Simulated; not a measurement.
# RhO6Sm2Ca, a composed functional: a self-consistent calculation at fixed positions

Program: an electronic-structure code (development build), plane waves with its own PAW datasets. The cell is a known structure type with other elements put in, at an estimated volume. It was generated, and needn't be a real material.

## Input

Lengths are in Å, energies in eV and positions fractional. Keys for the starting density, mixing and convergence are left out.

```yaml
crystal:
  lattice:
    - [0.0, 4.000774, 4.000774]
    - [4.000774, 0.0, 4.000774]
    - [4.000774, 4.000774, 0.0]
  atoms:
    - { symbol: Rh, position: [0.5, 0.5, 0.5] }
    - { symbol: O, position: [0.7326, 0.2674, 0.2674] }
    - { symbol: O, position: [0.2674, 0.7326, 0.2674] }
    - { symbol: O, position: [0.2674, 0.7326, 0.7326] }
    - { symbol: O, position: [0.7326, 0.2674, 0.7326] }
    - { symbol: O, position: [0.2674, 0.2674, 0.7326] }
    - { symbol: O, position: [0.7326, 0.7326, 0.2674] }
    - { symbol: Sm, position: [0.25, 0.25, 0.25] }
    - { symbol: Sm, position: [0.75, 0.75, 0.75] }
    - { symbol: Ca, position: [0.0, 0.0, 0.0] }
kpoints:
  mp_grid: { grid: [4, 4, 4], shift: [0.0, 0.0, 0.0] }
magnetization:
  spin_polarized: false
scf:
  occupations: { method: methfessel_paxton, width: 0.0161 }
  lower_state_search: "off"
hamiltonian:
  pseudopotentials: { kind: paw }
  xc:
    exchange: { pbe: { weight: 1.0, kappa: 1.153, mu: 0.1423 } }
    correlation: lyp
basis:
  ecutwfc: 420
```

## Result

- Free energy: -27815.4130 eV per cell, -2781.5413 eV per atom (its zero depends on the PAW datasets)
- Energy extrapolated to zero smearing: -27815.4126 eV per cell
- Valence electrons: 95
- k-points at the start of the run: 8
- Spin: not polarised

Electrons near each atom are the smooth valence density's integral over a sphere (radii in Å: Rh 1.40, O 0.95, Sm 1.40, Ca 1.40). The spheres may overlap, only waves up to 11 Å⁻¹ are summed, and the values aren't ionic charges.

| Atom | Electrons |
|---|---|
| Rh 1 | 18.10 |
| O 2 | 5.72 |
| O 3 | 5.72 |
| O 4 | 5.72 |
| O 5 | 5.72 |
| O 6 | 5.72 |
| O 7 | 5.72 |
| Sm 8 | 13.48 |
| Sm 9 | 13.48 |
| Ca 10 | 9.29 |

Long-wave Fourier components of the smooth valence density, as its integral over the cell times exp(-iG·r), in electrons:

| h k l | d, Å | Re | Im |
|---|---|---|---|
| 0 0 1 | 4.620 | -9.42 | 0.00 |
| 0 1 0 | 4.620 | -9.42 | 0.00 |
| 1 0 0 | 4.620 | -9.42 | 0.00 |
| 1 1 1 | 4.620 | -9.42 | 0.00 |
| 0 1 1 | 4.001 | 8.65 | 0.00 |
| 1 0 1 | 4.001 | 8.65 | 0.00 |
| 1 1 0 | 4.001 | 8.65 | 0.00 |
| 0 1 -1 | 2.829 | 23.4 | 0.00 |
| 1 0 -1 | 2.829 | 23.4 | 0.00 |
| 1 1 2 | 2.829 | 23.4 | 0.00 |
| 1 2 1 | 2.829 | 23.4 | 0.00 |
| 1 -1 0 | 2.829 | 23.4 | 0.00 |
| 2 1 1 | 2.829 | 23.4 | 0.00 |
| 0 1 2 | 2.413 | -3.11 | 0.00 |

A later search on this cell and these settings reached a state 10 meV per atom lower, so the state above isn't the ground state.
